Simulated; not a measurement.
# CdH2, r2SCAN: a self-consistent calculation at fixed positions

Program: an electronic-structure code (development build), plane waves with its own PAW datasets. The system is an isolated atom, molecule or cluster in a periodic box.

## Input

Lengths are in Å, energies in eV and positions fractional. Keys for the starting density, mixing and convergence are left out.

```yaml
crystal:
  lattice:
    - [10.266469, 0.0, 0.0]
    - [0.0, 10.266469, 0.0]
    - [0.0, 0.0, 10.266469]
  atoms:
    - { symbol: Cd, position: [0.5, 0.5, 0.5] }
    - { symbol: H, position: [0.643259959, 0.5, 0.599383806] }
    - { symbol: H, position: [0.356740041, 0.5, 0.599383806] }
kpoints:
  mp_grid: { grid: [1, 1, 1], shift: [0.0, 0.0, 0.0] }
magnetization:
  spin_polarized: false
scf:
  occupations: { method: fermi_dirac }
  lower_state_search: "off"
hamiltonian:
  pseudopotentials: { kind: paw }
  xc: r2scan
basis:
  ecutwfc: 500
```

## Result

- Free energy: -8297.2303 eV per cell, -2765.7434 eV per atom (its zero depends on the PAW datasets)
- Energy extrapolated to zero smearing: -8297.2303 eV per cell
- Valence electrons: 22
- k-points at the start of the run: 1
- Spin: not polarised

Electrons near each atom are the smooth valence density's integral over a sphere (radii in Å: Cd 1.40, H 0.66). The spheres may overlap, only waves up to 11 Å⁻¹ are summed, and the values aren't ionic charges.

| Atom | Electrons |
|---|---|
| Cd 1 | 18.70 |
| H 2 | 0.60 |
| H 3 | 0.60 |

Long-wave Fourier components of the smooth valence density, as its integral over the cell times exp(-iG·r), in electrons:

| h k l | d, Å | Re | Im |
|---|---|---|---|
| 0 0 1 | 10.267 | -20.8 | 1.43 |
| 0 1 0 | 10.267 | -21.2 | 0.00 |
| 1 0 0 | 10.267 | -20.2 | 0.00 |
| 0 1 1 | 7.260 | 20.0 | -1.35 |
| 0 1 -1 | 7.260 | 20.0 | 1.35 |
| 1 0 1 | 7.260 | 19.3 | -0.88 |
| 1 0 -1 | 7.260 | 19.3 | 0.88 |
| 1 1 0 | 7.260 | 19.5 | 0.00 |
| 1 -1 0 | 7.260 | 19.5 | 0.00 |
| 1 1 1 | 5.927 | -18.6 | 0.83 |
| 1 1 -1 | 5.927 | -18.6 | -0.83 |
| 1 -1 1 | 5.927 | -18.6 | 0.83 |
| 1 -1 -1 | 5.927 | -18.6 | -0.83 |
| 0 0 2 | 5.133 | 17.8 | -2.01 |

This state isn't known to be the ground state.
